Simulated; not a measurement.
# YbVAl4Si2, r2SCAN: a self-consistent calculation at fixed positions

Program: an electronic-structure code (development build), plane waves with its own PAW datasets. The cell is a known structure type with other elements put in, at an estimated volume. It was generated, and needn't be a real material.

## Input

Lengths are in Å, energies in eV and positions fractional. Keys for the starting density, mixing and convergence are left out.

```yaml
crystal:
  lattice:
    - [4.08751558, 0.0, 0.0]
    - [0.0, 4.08751558, 0.0]
    - [0.0, 0.0, 8.11336577]
  atoms:
    - { symbol: Yb, position: [0.0, 0.0, 0.5] }
    - { symbol: V, position: [0.0, 0.0, 0.0] }
    - { symbol: Al, position: [0.0, 0.5, 0.168] }
    - { symbol: Al, position: [0.5, 0.0, 0.168] }
    - { symbol: Al, position: [0.0, 0.5, 0.832] }
    - { symbol: Al, position: [0.5, 0.0, 0.832] }
    - { symbol: Si, position: [0.5, 0.5, 0.3574] }
    - { symbol: Si, position: [0.5, 0.5, 0.6426] }
kpoints:
  mp_grid: { grid: [5, 5, 3], shift: [0.0, 0.0, 0.0] }
magnetization:
  spin_polarized: true
scf:
  occupations: { method: fermi_dirac }
hamiltonian:
  pseudopotentials: { kind: paw }
  xc: r2scan
basis:
  ecutwfc: 500
```

## Result

- Free energy: -20163.3416 eV per cell, -2520.4177 eV per atom (its zero depends on the PAW datasets)
- Energy extrapolated to zero smearing: -20163.2642 eV per cell
- Valence electrons: 57
- k-points at the start of the run: 12
- Spin: collinear
- Total spin moment of the cell: about 1.5 μB

Electrons near each atom are the smooth valence density's integral over a sphere (radii in Å: Yb 1.40, V 1.40, Al 1.40, Si 1.40). The spheres may overlap, only waves up to 11 Å⁻¹ are summed, and the values aren't ionic charges. The spin moments are the program's own, from other spheres that don't overlap.

| Atom | Electrons | Spin moment, μB |
|---|---|---|
| Yb 1 | 22.03 | 0.04 |
| V 2 | 12.76 | 1.06 |
| Al 3 | 2.39 | 0.01 |
| Al 4 | 2.39 | 0.01 |
| Al 5 | 2.39 | 0.01 |
| Al 6 | 2.39 | 0.01 |
| Si 7 | 3.60 | 0.02 |
| Si 8 | 3.60 | 0.02 |

Long-wave Fourier components of the smooth valence density, as its integral over the cell times exp(-iG·r), in electrons:

| h k l | d, Å | Re | Im |
|---|---|---|---|
| 0 0 1 | 8.113 | -9.71 | 0.00 |
| 0 1 0 | 4.088 | 25.2 | 0.00 |
| 1 0 0 | 4.088 | 25.2 | 0.00 |
| 0 0 2 | 4.057 | 25.8 | 0.00 |
| 0 1 1 | 3.650 | -6.44 | 0.00 |
| 0 1 -1 | 3.650 | -6.44 | 0.00 |
| 1 0 1 | 3.650 | -6.44 | 0.00 |
| 1 0 -1 | 3.650 | -6.44 | 0.00 |
| 1 1 0 | 2.890 | 24.5 | 0.00 |
| 1 -1 0 | 2.890 | 24.5 | 0.00 |
| 0 1 2 | 2.879 | 24.5 | 0.00 |
| 0 1 -2 | 2.879 | 24.5 | 0.00 |
| 1 0 2 | 2.879 | 24.5 | 0.00 |
| 1 0 -2 | 2.879 | 24.5 | 0.00 |

This state isn't known to be the ground state.
